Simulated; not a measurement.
# ZnAg, r2SCAN: a self-consistent calculation at fixed positions

Program: an electronic-structure code (development build), plane waves with its own PAW datasets. The cell is disordered. It was generated, and needn't be a real material.

## Input

Lengths are in Å, energies in eV and positions fractional. Keys for the starting density, mixing and convergence are left out.

```yaml
crystal:
  lattice:
    - [3.410202, -0.121239, 0.355792]
    - [0.371318, 3.398318, 0.027373]
    - [0.36861, -0.097446, 2.687581]
  atoms:
    - { symbol: Zn, position: [0.007297, 0.578947, 0.076787] }
    - { symbol: Ag, position: [0.613329, 0.114108, 0.696369] }
kpoints:
  mp_grid: { grid: [5, 5, 7], shift: [0.5, 0.0, 0.5] }
magnetization:
  spin_polarized: false
scf:
  occupations: { method: gaussian, width: 0.0307 }
  lower_state_search: "off"
hamiltonian:
  pseudopotentials: { kind: paw }
  xc: r2scan
basis:
  ecutwfc: 500
```

## Result

- Free energy: -10929.1722 eV per cell, -5464.5861 eV per atom (its zero depends on the PAW datasets)
- Energy extrapolated to zero smearing: -10929.1719 eV per cell
- Valence electrons: 31
- k-points at the start of the run: 88
- Spin: not polarised

Electrons near each atom are the smooth valence density's integral over a sphere (radii in Å: Zn 1.40, Ag 1.40). The spheres may overlap, only waves up to 11 Å⁻¹ are summed, and the values aren't ionic charges.

| Atom | Electrons |
|---|---|
| Zn 1 | 11.47 |
| Ag 2 | 18.37 |

Long-wave Fourier components of the smooth valence density, as its integral over the cell times exp(-iG·r), in electrons:

| h k l | d, Å | Re | Im |
|---|---|---|---|
| 0 1 0 | 3.408 | 2.42 | -4.74 |
| 1 0 0 | 3.321 | -1.33 | 8.45 |
| 0 0 1 | 2.635 | 3.15 | 7.11 |
| 1 1 0 | 2.478 | -7.92 | 14.4 |
| 1 0 1 | 2.359 | 2.51 | -13.1 |
| 1 -1 0 | 2.290 | -16.2 | -3.12 |
| 0 1 -1 | 2.117 | -14.5 | -4.34 |
| 0 1 1 | 2.053 | -0.43 | 13.4 |
| 1 1 1 | 1.965 | -10.5 | 1.63 |
| 1 -1 1 | 1.915 | -3.51 | -7.19 |
| 1 0 -1 | 1.858 | 11.9 | 6.27 |
| 0 2 0 | 1.704 | 3.92 | -11.1 |
| 1 1 -1 | 1.679 | 0.74 | -0.89 |
| 2 0 0 | 1.661 | 6.28 | -6.60 |

This state isn't known to be the ground state.
